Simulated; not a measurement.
# NdS2Rb, a composed functional +U: a self-consistent calculation at fixed positions

Program: an electronic-structure code (development build), plane waves with its own PAW datasets. The cell is a known structure type with other elements put in, at an estimated volume. It was generated, and needn't be a real material.

## Input

Lengths are in Å, energies in eV and positions fractional. Keys for the starting density, mixing and convergence are left out.

```yaml
crystal:
  lattice:
    - [2.14504, 3.715317, 0.0]
    - [-2.14504, 3.715317, 0.0]
    - [0.0, -2.476878, 7.690643]
  atoms:
    - { symbol: Nd, position: [0.5, 0.5, 0.5] }
    - { symbol: S, position: [0.2334, 0.2334, 0.7002] }
    - { symbol: S, position: [0.7666, 0.7666, 0.2998] }
    - { symbol: Rb, position: [0.0, 0.0, 0.0] }
kpoints:
  mp_grid: { grid: [5, 5, 3], shift: [0.5, 0.5, 0.0] }
magnetization:
  spin_polarized: false
scf:
  occupations: { method: fermi_dirac }
hamiltonian:
  pseudopotentials: { kind: paw }
  xc:
    exchange: { pbe: { weight: 1.0, kappa: 1.053, mu: 0.2157 } }
    correlation: { pbe: { weight: 1.0, beta: 0.0755 } }
  hubbard:
    projectors: all-electron-ortho-atomic
    sites: [{ species: Nd, l: f, u: 7.57, j: 0.56 }]
basis:
  ecutwfc: 420
```

## Result

- Free energy: -12399.5821 eV per cell, -3099.8955 eV per atom (its zero depends on the PAW datasets)
- Energy extrapolated to zero smearing: -12399.5303 eV per cell
- Valence electrons: 35
- k-points at the start of the run: 24
- Spin: not polarised

Electrons near each atom are the smooth valence density's integral over a sphere (radii in Å: Nd 1.40, S 1.32, Rb 1.40). The spheres may overlap, only waves up to 11 Å⁻¹ are summed, and the values aren't ionic charges.

| Atom | Electrons |
|---|---|
| Nd 1 | 11.41 |
| S 2 | 5.32 |
| S 3 | 5.32 |
| Rb 4 | 7.48 |

Eigenvalues of the Hubbard occupation matrices (for one spin):

- Nd 1 4f: 0.00 0.00 0.00 0.01 0.01 0.64 1.00

Long-wave Fourier components of the smooth valence density, as its integral over the cell times exp(-iG·r), in electrons:

| h k l | d, Å | Re | Im |
|---|---|---|---|
| 0 0 1 | 7.691 | -7.73 | 0.00 |
| 0 0 2 | 3.845 | 7.65 | 0.00 |
| 0 1 0 | 3.668 | -2.07 | 0.00 |
| 1 0 0 | 3.668 | -2.07 | 0.00 |
| 1 1 -1 | 3.668 | -2.07 | 0.00 |
| 0 1 -1 | 3.536 | 6.11 | 0.00 |
| 1 0 -1 | 3.536 | 6.11 | 0.00 |
| 1 1 0 | 3.536 | 6.11 | 0.00 |
| 0 1 1 | 3.123 | 16.5 | 0.00 |
| 1 0 1 | 3.123 | 16.5 | 0.00 |
| 1 1 -2 | 3.123 | 16.5 | 0.00 |
| 0 1 -2 | 2.894 | 0.23 | 0.00 |
| 1 0 -2 | 2.894 | 0.23 | 0.00 |
| 1 1 1 | 2.894 | 0.23 | 0.00 |

This state isn't known to be the ground state.
